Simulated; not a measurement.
# Ba2O6TbSb, PBE: a self-consistent calculation at fixed positions

Program: an electronic-structure code (development build), plane waves with its own PAW datasets. The cell is strained, with displaced atoms. It was generated, and needn't be a real material.

## Input

Lengths are in Å, energies in eV and positions fractional. Keys for the starting density, mixing and convergence are left out.

```yaml
crystal:
  lattice:
    - [0.011502, 4.246312, 4.239898]
    - [4.174467, 0.090515, 4.160885]
    - [4.27552, 4.268351, -0.010538]
  atoms:
    - { symbol: Ba, position: [0.241882, 0.275877, 0.24819] }
    - { symbol: Ba, position: [0.693866, 0.767189, 0.770527] }
    - { symbol: O, position: [0.754102, 0.252428, 0.258205] }
    - { symbol: O, position: [0.220589, 0.780896, 0.268808] }
    - { symbol: O, position: [0.23204, 0.782771, 0.748629] }
    - { symbol: O, position: [0.810908, 0.24901, 0.750229] }
    - { symbol: O, position: [0.227573, 0.243421, 0.800472] }
    - { symbol: O, position: [0.746895, 0.790407, 0.187426] }
    - { symbol: Tb, position: [0.509236, 0.53409, 0.504249] }
    - { symbol: Sb, position: [0.972069, 0.997507, 0.033902] }
kpoints:
  mp_grid: { grid: [4, 4, 4], shift: [0.0, 0.5, 0.0] }
magnetization:
  spin_polarized: true
scf:
  occupations: { method: gaussian, width: 0.0629 }
hamiltonian:
  pseudopotentials: { kind: paw }
  xc: pbe
basis:
  ecutwfc: 420
```

## Result

- Free energy: -31741.6111 eV per cell, -3174.1611 eV per atom (its zero depends on the PAW datasets)
- Energy extrapolated to zero smearing: -31741.6111 eV per cell
- Valence electrons: 90
- k-points at the start of the run: 32
- Spin: collinear
- Total spin moment of the cell: about 6.0 μB

Electrons near each atom are the smooth valence density's integral over a sphere (radii in Å: Ba 1.40, O 0.95, Tb 1.40, Sb 1.40). The spheres may overlap, only waves up to 11 Å⁻¹ are summed, and the values aren't ionic charges. The spin moments are the program's own, from other spheres that don't overlap.

| Atom | Electrons | Spin moment, μB |
|---|---|---|
| Ba 1 | 7.38 | 0.00 |
| Ba 2 | 7.39 | 0.00 |
| O 3 | 5.70 | 0.01 |
| O 4 | 5.69 | 0.01 |
| O 5 | 5.71 | 0.02 |
| O 6 | 5.75 | 0.01 |
| O 7 | 5.64 | 0.01 |
| O 8 | 5.83 | 0.01 |
| Tb 9 | 17.15 | 5.73 |
| Sb 10 | 13.97 | 0.00 |

Long-wave Fourier components of the smooth valence density, as its integral over the cell times exp(-iG·r), in electrons:

| h k l | d, Å | Re | Im |
|---|---|---|---|
| 0 0 1 | 4.915 | -0.04 | -1.77 |
| 1 1 1 | 4.898 | -1.86 | 3.74 |
| 1 0 0 | 4.881 | -1.03 | 2.20 |
| 0 1 0 | 4.760 | 0.21 | 2.91 |
| 0 1 1 | 4.217 | 23.8 | -4.32 |
| 1 0 1 | 4.210 | 24.5 | -0.12 |
| 1 1 0 | 4.205 | 23.9 | -4.96 |
| 1 1 2 | 3.021 | 16.7 | -1.91 |
| 1 0 -1 | 3.010 | 17.3 | 3.40 |
| 2 1 1 | 3.000 | 18.1 | 0.27 |
| 0 1 -1 | 2.951 | 18.3 | -0.03 |
| 1 2 1 | 2.946 | 15.7 | -6.94 |
| 1 -1 0 | 2.940 | 17.6 | 5.65 |
| 0 1 2 | 2.572 | -0.90 | 0.00 |

This state isn't known to be the ground state. An open f shell has many self-consistent states, and a run often ends in a higher one.
